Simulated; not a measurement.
# N2Ge2Ca2Sn2O6, r2SCAN: a self-consistent calculation at fixed positions

Program: an electronic-structure code (development build), plane waves with its own PAW datasets. The cell is a stack of two films. It was generated, and needn't be a real material.

## Input

Lengths are in Å, energies in eV and positions fractional. Keys for the starting density, mixing and convergence are left out.

```yaml
crystal:
  lattice:
    - [5.080307, 0.000881, -0.006346]
    - [-2.539151, 5.77239, 0.00037]
    - [-0.009258, -0.003592, 7.406937]
  atoms:
    - { symbol: "N", position: [0.08648, 0.372565, 0.230366] }
    - { symbol: "N", position: [0.279211, 0.817791, 0.106608] }
    - { symbol: Ge, position: [0.190205, 0.107277, 0.150473] }
    - { symbol: Ge, position: [0.915992, 0.515927, 0.02479] }
    - { symbol: Ca, position: [0.070465, 0.838547, 0.76857] }
    - { symbol: Ca, position: [0.423503, 0.562582, 0.931742] }
    - { symbol: Sn, position: [0.765505, 0.262571, 0.625176] }
    - { symbol: Sn, position: [0.34581, 0.418961, 0.42665] }
    - { symbol: O, position: [0.708526, 0.379638, 0.887923] }
    - { symbol: O, position: [0.182983, 0.4982, 0.65015] }
    - { symbol: O, position: [0.752456, 0.563691, 0.490618] }
    - { symbol: O, position: [0.744974, 0.990597, 0.785864] }
    - { symbol: O, position: [0.920927, 0.178712, 0.382243] }
    - { symbol: O, position: [0.359794, 0.120216, 0.548516] }
kpoints:
  mp_grid: { grid: [4, 3, 3], shift: [0.0, 0.5, 0.5] }
magnetization:
  spin_polarized: false
scf:
  occupations: { method: fermi_dirac }
  lower_state_search: "off"
hamiltonian:
  pseudopotentials: { kind: paw }
  xc: r2scan
basis:
  ecutwfc: 500
```

## Result

- Free energy: -28498.0187 eV per cell, -2035.5728 eV per atom (its zero depends on the PAW datasets)
- Energy extrapolated to zero smearing: -28497.9506 eV per cell
- Valence electrons: 122
- k-points at the start of the run: 19
- Spin: not polarised

Electrons near each atom are the smooth valence density's integral over a sphere (radii in Å: N 1.02, Ge 1.40, Ca 1.40, Sn 1.40, O 0.95). The spheres may overlap, only waves up to 11 Å⁻¹ are summed, and the values aren't ionic charges.

| Atom | Electrons |
|---|---|
| N 1 | 4.99 |
| N 2 | 4.59 |
| Ge 3 | 12.86 |
| Ge 4 | 14.91 |
| Ca 5 | 8.54 |
| Ca 6 | 8.74 |
| Sn 7 | 12.69 |
| Sn 8 | 12.97 |
| O 9 | 6.12 |
| O 10 | 5.78 |
| O 11 | 5.68 |
| O 12 | 5.63 |
| O 13 | 5.69 |
| O 14 | 5.73 |

Long-wave Fourier components of the smooth valence density, as its integral over the cell times exp(-iG·r), in electrons:

| h k l | d, Å | Re | Im |
|---|---|---|---|
| 0 0 1 | 7.407 | 0.38 | 7.08 |
| 0 1 0 | 5.773 | -20.7 | -22.7 |
| 1 0 0 | 4.651 | 14.1 | -6.71 |
| 1 -1 0 | 4.649 | -2.47 | -5.78 |
| 0 1 -1 | 4.555 | 7.25 | 17.9 |
| 0 1 1 | 4.551 | -9.24 | 16.5 |
| 1 0 -1 | 3.943 | 27.8 | 1.90 |
| 1 -1 -1 | 3.941 | -8.65 | 5.20 |
| 1 -1 1 | 3.934 | -3.35 | -22.8 |
| 1 0 1 | 3.934 | -11.0 | -6.44 |
| 0 0 2 | 3.704 | 11.9 | -8.63 |
| 0 1 -2 | 3.119 | -18.4 | 9.10 |
| 0 1 2 | 3.116 | -30.2 | -12.4 |
| 1 1 0 | 3.068 | 5.81 | -6.58 |

This state isn't known to be the ground state.
